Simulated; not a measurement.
# YbRh2Ga2, a composed functional: a self-consistent calculation at fixed positions

Program: an electronic-structure code (development build), plane waves with its own PAW datasets. The cell is a known structure type with other elements put in, then strained and with its atoms displaced. It was generated, and needn't be a real material.

## Input

Lengths are in Å, energies in eV and positions fractional. Keys for the starting density, mixing and convergence are left out.

```yaml
crystal:
  lattice:
    - [-0.006518, 4.233017, 0.04841]
    - [4.226861, -0.006518, -0.025524]
    - [2.140937, 2.054899, -5.068212]
  atoms:
    - { symbol: Yb, position: [0.031362, 0.99909, 0.0217] }
    - { symbol: Rh, position: [0.771989, 0.234859, 0.529335] }
    - { symbol: Rh, position: [0.260792, 0.759672, 0.545265] }
    - { symbol: Ga, position: [0.369241, 0.389717, 0.25166] }
    - { symbol: Ga, position: [0.659443, 0.659021, 0.724578] }
kpoints:
  mp_grid: { grid: [5, 5, 4], shift: [0.0, 0.0, 0.5] }
magnetization:
  spin_polarized: false
scf:
  occupations: { method: fermi_dirac }
  lower_state_search: "off"
hamiltonian:
  pseudopotentials: { kind: paw }
  xc: { exchange: b88, correlation: pbe }
basis:
  ecutwfc: 420
```

## Result

- Free energy: -34257.2213 eV per cell, -6851.4443 eV per atom (its zero depends on the PAW datasets)
- Energy extrapolated to zero smearing: -34257.1401 eV per cell
- Valence electrons: 84
- k-points at the start of the run: 50
- Spin: not polarised

Electrons near each atom are the smooth valence density's integral over a sphere (radii in Å: Yb 1.40, Rh 1.40, Ga 1.40). The spheres may overlap, only waves up to 11 Å⁻¹ are summed, and the values aren't ionic charges.

| Atom | Electrons |
|---|---|
| Yb 1 | 21.95 |
| Rh 2 | 16.44 |
| Rh 3 | 16.45 |
| Ga 4 | 12.29 |
| Ga 5 | 12.90 |

Long-wave Fourier components of the smooth valence density, as its integral over the cell times exp(-iG·r), in electrons:

| h k l | d, Å | Re | Im |
|---|---|---|---|
| 0 0 1 | 5.078 | -9.56 | 3.77 |
| 1 0 0 | 3.939 | 6.74 | -2.65 |
| 0 1 1 | 3.919 | 1.17 | -0.60 |
| 0 1 0 | 3.886 | 7.22 | 2.22 |
| 1 0 1 | 3.875 | 2.89 | -6.01 |
| 1 -1 0 | 2.995 | 13.0 | 0.42 |
| 1 1 1 | 2.986 | 13.1 | -1.58 |
| 1 0 -1 | 2.674 | 27.7 | -3.48 |
| 0 1 2 | 2.658 | 30.9 | -5.55 |
| 0 1 -1 | 2.627 | 27.5 | -1.04 |
| 1 0 2 | 2.615 | 24.7 | -5.42 |
| 1 -1 -1 | 2.608 | 30.9 | 1.11 |
| 1 1 0 | 2.583 | 30.1 | -3.69 |
| 1 1 2 | 2.566 | 29.1 | -16.3 |

This state isn't known to be the ground state.
